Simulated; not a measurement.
# Te4Au2I2, a composed functional +U: a self-consistent calculation at fixed positions

Program: an electronic-structure code (development build), plane waves with its own PAW datasets. The cell is strained, with displaced atoms. It was generated, and needn't be a real material.

## Input

Lengths are in Å, energies in eV and positions fractional. Keys for the starting density, mixing and convergence are left out.

```yaml
crystal:
  lattice:
    - [4.015029, 0.006778, -0.015405]
    - [0.02102, 12.589491, -0.17381]
    - [-0.018007, -0.065509, 4.650828]
  atoms:
    - { symbol: Te, position: [0.546309, 0.07577, 0.268216] }
    - { symbol: Te, position: [0.44673, 0.417013, 0.190707] }
    - { symbol: Te, position: [0.563266, 0.915554, 0.774737] }
    - { symbol: Te, position: [0.570311, 0.585174, 0.773234] }
    - { symbol: Au, position: [0.982448, 0.006914, 0.434435] }
    - { symbol: Au, position: [0.038001, 0.484995, 0.478961] }
    - { symbol: I, position: [0.003743, 0.247369, 0.769332] }
    - { symbol: I, position: [0.014021, 0.744976, 0.223544] }
kpoints:
  mp_grid: { grid: [5, 2, 4], shift: [0.5, 0.5, 0.0] }
magnetization:
  spin_polarized: false
scf:
  occupations: { method: fermi_dirac, width: 0.0731 }
  lower_state_search: "off"
hamiltonian:
  pseudopotentials: { kind: paw }
  xc: { exchange: { slater: 0.65, pbe: 0.35 }, correlation: lyp }
  hubbard:
    projectors: all-electron-ortho-atomic
    sites: [{ species: Te, l: p, u_eff: 7.26 }]
basis:
  ecutwfc: 420
```

## Result

- Free energy: -67844.0754 eV per cell, -8480.5094 eV per atom (its zero depends on the PAW datasets)
- Energy extrapolated to zero smearing: -67844.0660 eV per cell
- Valence electrons: 136
- k-points at the start of the run: 20
- Spin: not polarised

Electrons near each atom are the smooth valence density's integral over a sphere (radii in Å: Te 1.40, Au 1.40, I 1.40). The spheres may overlap, only waves up to 11 Å⁻¹ are summed, and the values aren't ionic charges.

| Atom | Electrons |
|---|---|
| Te 1 | 14.72 |
| Te 2 | 14.30 |
| Te 3 | 14.10 |
| Te 4 | 14.09 |
| Au 5 | 18.39 |
| Au 6 | 18.09 |
| I 7 | 15.00 |
| I 8 | 14.98 |

Eigenvalues of the Hubbard occupation matrices (for one spin):

- Te 1 5p: 0.47 0.76 0.85
- Te 2 5p: 0.39 0.78 0.88
- Te 3 5p: 0.42 0.80 0.89
- Te 4 5p: 0.50 0.74 0.86

Long-wave Fourier components of the smooth valence density, as its integral over the cell times exp(-iG·r), in electrons:

| h k l | d, Å | Re | Im |
|---|---|---|---|
| 0 1 0 | 12.586 | 0.18 | -1.60 |
| 0 2 0 | 6.293 | 31.8 | 0.88 |
| 0 0 1 | 4.649 | -18.3 | -7.25 |
| 0 1 -1 | 4.401 | -5.84 | 6.97 |
| 0 1 1 | 4.322 | -1.89 | -1.52 |
| 0 3 0 | 4.195 | 2.75 | -5.79 |
| 1 0 0 | 4.015 | 9.99 | 5.73 |
| 1 1 0 | 3.829 | -4.74 | 8.38 |
| 1 -1 0 | 3.821 | 4.04 | 12.7 |
| 0 2 -1 | 3.790 | -25.9 | 11.4 |
| 0 2 1 | 3.691 | -26.7 | -5.34 |
| 1 2 0 | 3.390 | -10.6 | 3.47 |
| 1 -2 0 | 3.380 | -23.0 | 3.98 |
| 0 3 -1 | 3.159 | 60.6 | 10.8 |

This state isn't known to be the ground state.
